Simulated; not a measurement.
# F6MnAu, PBEsol +U: a self-consistent calculation at fixed positions

Program: an electronic-structure code (development build), plane waves with its own PAW datasets. The cell is a known structure type with other elements put in, then strained and with its atoms displaced. It was generated, and needn't be a real material.

## Input

Lengths are in Å, energies in eV and positions fractional. Keys for the starting density, mixing and convergence are left out.

```yaml
crystal:
  lattice:
    - [4.922287, 0.020262, -0.144884]
    - [-2.443596, 4.273906, 0.101614]
    - [-2.593281, 1.449963, 4.69429]
  atoms:
    - { symbol: F, position: [0.258685, 0.101317, 0.816253] }
    - { symbol: F, position: [0.905189, 0.369551, 0.782741] }
    - { symbol: F, position: [0.629201, 0.789782, 0.791622] }
    - { symbol: F, position: [0.76254, 0.914686, 0.22357] }
    - { symbol: F, position: [0.071417, 0.644329, 0.181729] }
    - { symbol: F, position: [0.378452, 0.237076, 0.2424] }
    - { symbol: Mn, position: [0.510142, 0.493185, 0.507995] }
    - { symbol: Au, position: [0.027433, 0.014558, 0.014812] }
kpoints:
  mp_grid: { grid: [5, 5, 4], shift: [0.0, 0.0, 0.5] }
magnetization:
  spin_polarized: true
scf:
  occupations: { method: fermi_dirac }
hamiltonian:
  pseudopotentials: { kind: paw }
  xc: pbesol
  hubbard:
    projectors: all-electron-ortho-atomic
    sites: [{ species: Mn, l: d, u_eff: 1.26 }]
    double_counting: amf
basis:
  ecutwfc: 420
```

## Result

- Free energy: -21667.8502 eV per cell, -2708.4813 eV per atom (its zero depends on the PAW datasets)
- Energy extrapolated to zero smearing: -21667.8111 eV per cell
- Valence electrons: 76
- k-points at the start of the run: 50
- Spin: collinear
- Total spin moment of the cell: about 4.0 μB

Electrons near each atom are the smooth valence density's integral over a sphere (radii in Å: F 0.96, Mn 1.40, Au 1.40). The spheres may overlap, only waves up to 11 Å⁻¹ are summed, and the values aren't ionic charges. The spin moments are the program's own, from other spheres that don't overlap.

| Atom | Electrons | Spin moment, μB |
|---|---|---|
| F 1 | 6.90 | -0.05 |
| F 2 | 6.86 | 0.03 |
| F 3 | 6.78 | -0.05 |
| F 4 | 6.76 | -0.03 |
| F 5 | 6.96 | 0.01 |
| F 6 | 6.89 | -0.03 |
| Mn 7 | 14.11 | 3.82 |
| Au 8 | 20.70 | -0.26 |

Eigenvalues of the Hubbard occupation matrices (spin up; spin down):

- Mn 7 3d: 0.95 0.96 1.00 1.00 1.00; 0.04 0.05 0.05 0.13 0.15

Long-wave Fourier components of the smooth valence density, as its integral over the cell times exp(-iG·r), in electrons:

| h k l | d, Å | Re | Im |
|---|---|---|---|
| 0 0 1 | 4.606 | 11.9 | -0.96 |
| 1 -1 -1 | 4.128 | 5.62 | 1.88 |
| 0 1 0 | 4.075 | 6.42 | -2.10 |
| 1 0 0 | 4.038 | 3.95 | -0.59 |
| 1 0 -1 | 3.713 | 29.1 | -1.61 |
| 0 1 1 | 3.664 | 28.3 | -1.53 |
| 1 -1 0 | 3.528 | 26.4 | -3.19 |
| 1 -1 -2 | 2.760 | 17.7 | -3.10 |
| 0 1 -1 | 2.671 | 17.8 | 2.39 |
| 1 0 1 | 2.631 | 18.6 | -4.90 |
| 1 1 0 | 2.479 | 3.55 | -1.25 |
| 1 -2 -1 | 2.460 | 7.39 | -1.12 |
| 2 -1 -1 | 2.458 | 3.32 | -3.68 |
| 1 0 -2 | 2.370 | -0.62 | 0.97 |

This state isn't known to be the ground state.
